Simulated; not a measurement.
# GeI4, r2SCAN: a self-consistent calculation at fixed positions

Program: an electronic-structure code (development build), plane waves with its own PAW datasets. The cell is a known structure type with other elements put in, at an estimated volume. It was generated, and needn't be a real material.

## Input

Lengths are in Å, energies in eV and positions fractional. Keys for the starting density, mixing and convergence are left out.

```yaml
crystal:
  lattice:
    - [5.976266, 0.0, 0.0]
    - [0.0, 5.976266, 0.0]
    - [0.0, 0.0, 5.976266]
  atoms:
    - { symbol: Ge, position: [0.0, 0.0, 0.0] }
    - { symbol: I, position: [0.25, 0.25, 0.25] }
    - { symbol: I, position: [0.75, 0.75, 0.25] }
    - { symbol: I, position: [0.25, 0.75, 0.75] }
    - { symbol: I, position: [0.75, 0.25, 0.75] }
kpoints:
  mp_grid: { grid: [3, 3, 3], shift: [0.5, 0.5, 0.5] }
magnetization:
  spin_polarized: false
scf:
  occupations: { method: methfessel_paxton, width: 0.0173 }
  lower_state_search: "off"
hamiltonian:
  pseudopotentials: { kind: paw }
  xc: r2scan
basis:
  ecutwfc: 500
```

## Result

- Free energy: -34416.2634 eV per cell, -6883.2527 eV per atom (its zero depends on the PAW datasets)
- Energy extrapolated to zero smearing: -34416.2634 eV per cell
- Valence electrons: 82
- k-points at the start of the run: 4
- Spin: not polarised

Electrons near each atom are the smooth valence density's integral over a sphere (radii in Å: Ge 1.40, I 1.40). The spheres may overlap, only waves up to 11 Å⁻¹ are summed, and the values aren't ionic charges.

| Atom | Electrons |
|---|---|
| Ge 1 | 12.80 |
| I 2 | 15.06 |
| I 3 | 15.06 |
| I 4 | 15.06 |
| I 5 | 15.06 |

Long-wave Fourier components of the smooth valence density, as the integral over the cell of the density times exp(-iG·r), in electrons:

| h k l | d, Å | Re | Im |
|---|---|---|---|
| 0 0 1 | 5.976 | 12.4 | 0.00 |
| 0 1 0 | 5.976 | 12.4 | 0.00 |
| 1 0 0 | 5.976 | 12.4 | 0.00 |
| 0 1 1 | 4.226 | 10.9 | 0.00 |
| 0 1 -1 | 4.226 | 10.9 | 0.00 |
| 1 0 1 | 4.226 | 10.9 | 0.00 |
| 1 0 -1 | 4.226 | 10.9 | 0.00 |
| 1 1 0 | 4.226 | 10.9 | 0.00 |
| 1 -1 0 | 4.226 | 10.9 | 0.00 |
| 1 1 1 | 3.450 | 10.3 | 45.1 |
| 1 1 -1 | 3.450 | 10.3 | -45.1 |
| 1 -1 1 | 3.450 | 10.3 | -45.1 |
| 1 -1 -1 | 3.450 | 10.3 | 45.1 |
| 0 0 2 | 2.988 | -30.6 | 0.00 |

This state isn't known to be the ground state.
